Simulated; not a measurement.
# Pb2P2O8Li2, r2SCAN: a self-consistent calculation at fixed positions

Program: an electronic-structure code (development build), plane waves with its own PAW datasets. The cell is a known structure type with other elements put in, then strained and with its atoms displaced. It was generated, and needn't be a real material.

## Input

Lengths are in Å, energies in eV and positions fractional. Keys for the starting density, mixing and convergence are left out.

```yaml
crystal:
  lattice:
    - [4.766065, 0.023468, 0.046528]
    - [0.023468, 4.910312, -0.047028]
    - [0.081531, -0.082408, 8.000776]
  atoms:
    - { symbol: Pb, position: [0.493427, 0.985408, 0.153046] }
    - { symbol: Pb, position: [0.989305, 0.485475, 0.831592] }
    - { symbol: P, position: [0.989991, 0.491471, 0.266619] }
    - { symbol: P, position: [0.502935, 0.015127, 0.732989] }
    - { symbol: O, position: [0.195711, 0.316347, 0.158494] }
    - { symbol: O, position: [0.303817, 0.82167, 0.850832] }
    - { symbol: O, position: [0.81992, 0.672182, 0.134742] }
    - { symbol: O, position: [0.673077, 0.169031, 0.868818] }
    - { symbol: O, position: [0.179502, 0.686898, 0.370802] }
    - { symbol: O, position: [0.703863, 0.789577, 0.628161] }
    - { symbol: O, position: [0.799884, 0.307846, 0.370968] }
    - { symbol: O, position: [0.277725, 0.197196, 0.627151] }
    - { symbol: Li, position: [0.508209, 0.528984, 0.500635] }
    - { symbol: Li, position: [0.033756, 0.996018, 0.494267] }
kpoints:
  mp_grid: { grid: [4, 4, 3], shift: [0.0, 0.5, 0.0] }
magnetization:
  spin_polarized: false
scf:
  occupations: { method: fermi_dirac, width: 0.0749 }
  lower_state_search: "off"
hamiltonian:
  pseudopotentials: { kind: paw }
  xc: r2scan
basis:
  ecutwfc: 500
```

## Result

- Free energy: -30326.6811 eV per cell, -2166.1915 eV per atom (its zero depends on the PAW datasets)
- Energy extrapolated to zero smearing: -30326.6811 eV per cell
- Valence electrons: 92
- k-points at the start of the run: 24
- Spin: not polarised

Electrons near each atom are the smooth valence density's integral over a sphere (radii in Å: Pb 1.40, P 1.39, O 0.95, Li 1.40). The spheres may overlap, only waves up to 11 Å⁻¹ are summed, and the values aren't ionic charges.

| Atom | Electrons |
|---|---|
| Pb 1 | 11.94 |
| Pb 2 | 11.90 |
| P 3 | 9.33 |
| P 4 | 8.12 |
| O 5 | 5.96 |
| O 6 | 5.83 |
| O 7 | 5.87 |
| O 8 | 5.91 |
| O 9 | 5.90 |
| O 10 | 5.79 |
| O 11 | 5.91 |
| O 12 | 5.80 |
| Li 13 | 3.33 |
| Li 14 | 3.47 |

Long-wave Fourier components of the smooth valence density, as its integral over the cell times exp(-iG·r), in electrons:

| h k l | d, Å | Re | Im |
|---|---|---|---|
| 0 0 1 | 7.998 | 5.38 | 0.13 |
| 0 1 0 | 4.909 | -0.68 | 0.17 |
| 1 0 0 | 4.765 | 1.30 | -0.35 |
| 0 1 -1 | 4.222 | 1.28 | -1.33 |
| 0 1 1 | 4.147 | 2.01 | 0.92 |
| 1 0 1 | 4.130 | -2.53 | 1.24 |
| 1 0 -1 | 4.058 | -1.46 | 0.78 |
| 0 0 2 | 3.999 | -14.3 | -0.39 |
| 1 1 0 | 3.437 | -22.8 | -2.94 |
| 1 -1 0 | 3.402 | -21.0 | -1.05 |
| 1 -1 1 | 3.163 | -13.0 | -0.15 |
| 1 1 1 | 3.158 | -10.9 | 0.50 |
| 1 1 -1 | 3.157 | -12.7 | 0.59 |
| 0 1 -2 | 3.131 | 0.02 | 13.4 |

This state isn't known to be the ground state.
